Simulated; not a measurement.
# Pb2Ca, PBEsol: a self-consistent calculation at fixed positions

Program: an electronic-structure code (development build), plane waves with its own PAW datasets. The system is an isolated atom, molecule or cluster in a periodic box.

## Input

Lengths are in Å, energies in eV and positions fractional. Keys for the starting density, mixing and convergence are left out.

```yaml
crystal:
  lattice:
    - [11.959577, 0.0, 0.0]
    - [0.0, 11.959577, 0.0]
    - [0.0, 0.0, 11.959577]
  atoms:
    - { symbol: Pb, position: [0.5, 0.5, 0.5] }
    - { symbol: Ca, position: [0.697900805, 0.697900805, 0.5] }
    - { symbol: Pb, position: [0.697900805, 0.5, 0.697900805] }
kpoints:
  mp_grid: { grid: [1, 1, 1], shift: [0.0, 0.0, 0.0] }
magnetization:
  spin_polarized: false
scf:
  occupations: { method: fermi_dirac }
  lower_state_search: "off"
hamiltonian:
  pseudopotentials: { kind: paw }
  xc: pbesol
basis:
  ecutwfc: 420
```

## Result

- Free energy: -25298.9319 eV per cell, -8432.9773 eV per atom (its zero depends on the PAW datasets)
- Energy extrapolated to zero smearing: -25298.8431 eV per cell
- Valence electrons: 38
- k-points at the start of the run: 1
- Spin: not polarised

Electrons near each atom are the smooth valence density's integral over a sphere (radii in Å: Pb 1.40, Ca 1.40). The spheres may overlap, only waves up to 11 Å⁻¹ are summed, and the values aren't ionic charges.

| Atom | Electrons |
|---|---|
| Pb 1 | 11.90 |
| Ca 2 | 8.31 |
| Pb 3 | 11.90 |

Long-wave Fourier components of the smooth valence density, as its integral over the cell times exp(-iG·r), in electrons:

| h k l | d, Å | Re | Im |
|---|---|---|---|
| 0 0 1 | 11.960 | -27.0 | 12.8 |
| 0 1 0 | 11.960 | -30.1 | 8.74 |
| 1 0 0 | 11.960 | -20.8 | 21.4 |
| 0 1 1 | 8.457 | 19.8 | -20.4 |
| 0 1 -1 | 8.457 | 20.1 | 3.89 |
| 1 0 1 | 8.457 | 5.48 | -16.1 |
| 1 0 -1 | 8.457 | 28.6 | -8.35 |
| 1 1 0 | 8.457 | 10.1 | -17.8 |
| 1 -1 0 | 8.457 | 25.7 | -12.2 |
| 1 1 1 | 6.905 | 3.99 | 12.7 |
| 1 1 -1 | 6.905 | -18.0 | 5.49 |
| 1 -1 1 | 6.905 | -10.9 | 7.64 |
| 1 -1 -1 | 6.905 | -32.8 | 0.00 |
| 0 0 2 | 5.980 | 10.5 | -7.24 |

This state isn't known to be the ground state.
